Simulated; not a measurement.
# H3LiNi, a composed functional: a self-consistent calculation at fixed positions

Program: an electronic-structure code (development build), plane waves with its own PAW datasets. The cell is a known structure type with other elements put in, then strained and with its atoms displaced. It was generated, and needn't be a real material.

## Input

Lengths are in Å, energies in eV and positions fractional. Keys for the starting density, mixing and convergence are left out.

```yaml
crystal:
  lattice:
    - [3.329197, 0.06978, -0.181142]
    - [0.06978, 3.095397, 0.126213]
    - [-0.181142, 0.126213, 3.39628]
  atoms:
    - { symbol: H, position: [0.530227, 0.986979, 0.019144] }
    - { symbol: H, position: [0.989232, 0.451181, 0.988104] }
    - { symbol: H, position: [0.965545, 0.054417, 0.508409] }
    - { symbol: Li, position: [0.480212, 0.491038, 0.483987] }
    - { symbol: Ni, position: [0.984611, 0.012156, 0.035562] }
kpoints:
  mp_grid: { grid: [5, 6, 5], shift: [0.0, 0.5, 0.0] }
magnetization:
  spin_polarized: false
scf:
  occupations: { method: fermi_dirac, width: 0.0389 }
  lower_state_search: "off"
hamiltonian:
  pseudopotentials: { kind: paw }
  xc: { exchange: r2scan, correlation: pbesol }
basis:
  ecutwfc: 500
```

## Result

- Free energy: -6104.6647 eV per cell, -1220.9329 eV per atom (its zero depends on the PAW datasets)
- Energy extrapolated to zero smearing: -6104.6623 eV per cell
- Valence electrons: 24
- k-points at the start of the run: 75
- Spin: not polarised

Electrons near each atom are the smooth valence density's integral over a sphere (radii in Å: H 0.66, Li 1.40, Ni 1.38). The spheres may overlap, only waves up to 11 Å⁻¹ are summed, and the values aren't ionic charges.

| Atom | Electrons |
|---|---|
| H 1 | 0.73 |
| H 2 | 0.84 |
| H 3 | 0.69 |
| Li 4 | 2.73 |
| Ni 5 | 18.30 |

Long-wave Fourier components of the smooth valence density, as its integral over the cell times exp(-iG·r), in electrons:

| h k l | d, Å | Re | Im |
|---|---|---|---|
| 0 0 1 | 3.373 | 12.8 | -3.39 |
| 1 0 0 | 3.312 | 13.0 | 1.50 |
| 0 1 0 | 3.086 | 12.6 | -1.61 |
| 1 0 -1 | 2.505 | 12.8 | 3.82 |
| 0 1 1 | 2.375 | 12.5 | -3.32 |
| 1 1 0 | 2.316 | 12.7 | 0.30 |
| 1 0 1 | 2.243 | 12.4 | -0.92 |
| 1 -1 0 | 2.204 | 12.1 | 2.64 |
| 0 1 -1 | 2.190 | 12.2 | 1.67 |
| 1 -1 -1 | 1.967 | 6.80 | 4.06 |
| 1 1 -1 | 1.923 | 7.12 | 2.21 |
| 1 1 1 | 1.895 | 7.21 | -2.45 |
| 1 -1 1 | 1.743 | 6.87 | -0.62 |
| 0 0 2 | 1.686 | 10.4 | -3.67 |

This state isn't known to be the ground state.
